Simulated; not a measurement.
# K2Cl6, PBE: a self-consistent calculation at fixed positions

Program: an electronic-structure code (development build), plane waves with its own PAW datasets. The cell is a known structure type with other elements put in, at an estimated volume. It was generated, and needn't be a real material.

## Input

Lengths are in Å, energies in eV and positions fractional. Keys for the starting density, mixing and convergence are left out.

```yaml
crystal:
  lattice:
    - [3.818876, 6.614485, 0.0]
    - [-3.818876, 6.614485, 0.0]
    - [0.0, 0.0, 4.334512]
  atoms:
    - { symbol: K, position: [0.3333, 0.3334, 0.25] }
    - { symbol: K, position: [0.6666, 0.6667, 0.75] }
    - { symbol: Cl, position: [0.3882, 0.9136, 0.25] }
    - { symbol: Cl, position: [0.0864, 0.3018, 0.75] }
    - { symbol: Cl, position: [0.6982, 0.3882, 0.25] }
    - { symbol: Cl, position: [0.6118, 0.0864, 0.75] }
    - { symbol: Cl, position: [0.9136, 0.6982, 0.25] }
    - { symbol: Cl, position: [0.3018, 0.6118, 0.75] }
kpoints:
  mp_grid: { grid: [3, 3, 4], shift: [0.0, 0.0, 0.0] }
magnetization:
  spin_polarized: false
scf:
  occupations: { method: fermi_dirac }
  lower_state_search: "off"
hamiltonian:
  pseudopotentials: { kind: paw }
  xc: pbe
basis:
  ecutwfc: 420
```

## Result

- Free energy: -9555.9650 eV per cell, -1194.4956 eV per atom (its zero depends on the PAW datasets)
- Energy extrapolated to zero smearing: -9555.6831 eV per cell
- Valence electrons: 60
- k-points at the start of the run: 15
- Spin: not polarised

Electrons near each atom are the smooth valence density's integral over a sphere (radii in Å: K 1.40, Cl 1.28). The spheres may overlap, only waves up to 11 Å⁻¹ are summed, and the values aren't ionic charges.

| Atom | Electrons |
|---|---|
| K 1 | 7.92 |
| K 2 | 7.92 |
| Cl 3 | 5.99 |
| Cl 4 | 5.99 |
| Cl 5 | 5.99 |
| Cl 6 | 5.99 |
| Cl 7 | 5.99 |
| Cl 8 | 5.99 |

Long-wave Fourier components of the smooth valence density, as its integral over the cell times exp(-iG·r), in electrons:

| h k l | d, Å | Re | Im |
|---|---|---|---|
| 1 0 0 | 6.614 | -10.4 | 0.00 |
| 0 1 0 | 6.614 | -10.4 | 0.00 |
| 1 1 0 | 6.614 | -10.4 | 0.00 |
| 1 -1 0 | 3.819 | 1.86 | 0.01 |
| 2 1 0 | 3.819 | 1.86 | 0.00 |
| 1 2 0 | 3.819 | 1.86 | 0.00 |
| 0 1 1 | 3.625 | -3.06 | 0.00 |
| 0 1 -1 | 3.625 | 3.06 | 0.00 |
| 1 0 1 | 3.625 | -3.06 | 0.00 |
| 1 0 -1 | 3.625 | 3.06 | 0.00 |
| 1 1 1 | 3.625 | 3.06 | 0.00 |
| 1 1 -1 | 3.625 | -3.06 | 0.00 |
| 2 0 0 | 3.307 | -6.71 | 0.00 |
| 0 2 0 | 3.307 | -6.71 | 0.00 |

This state isn't known to be the ground state.
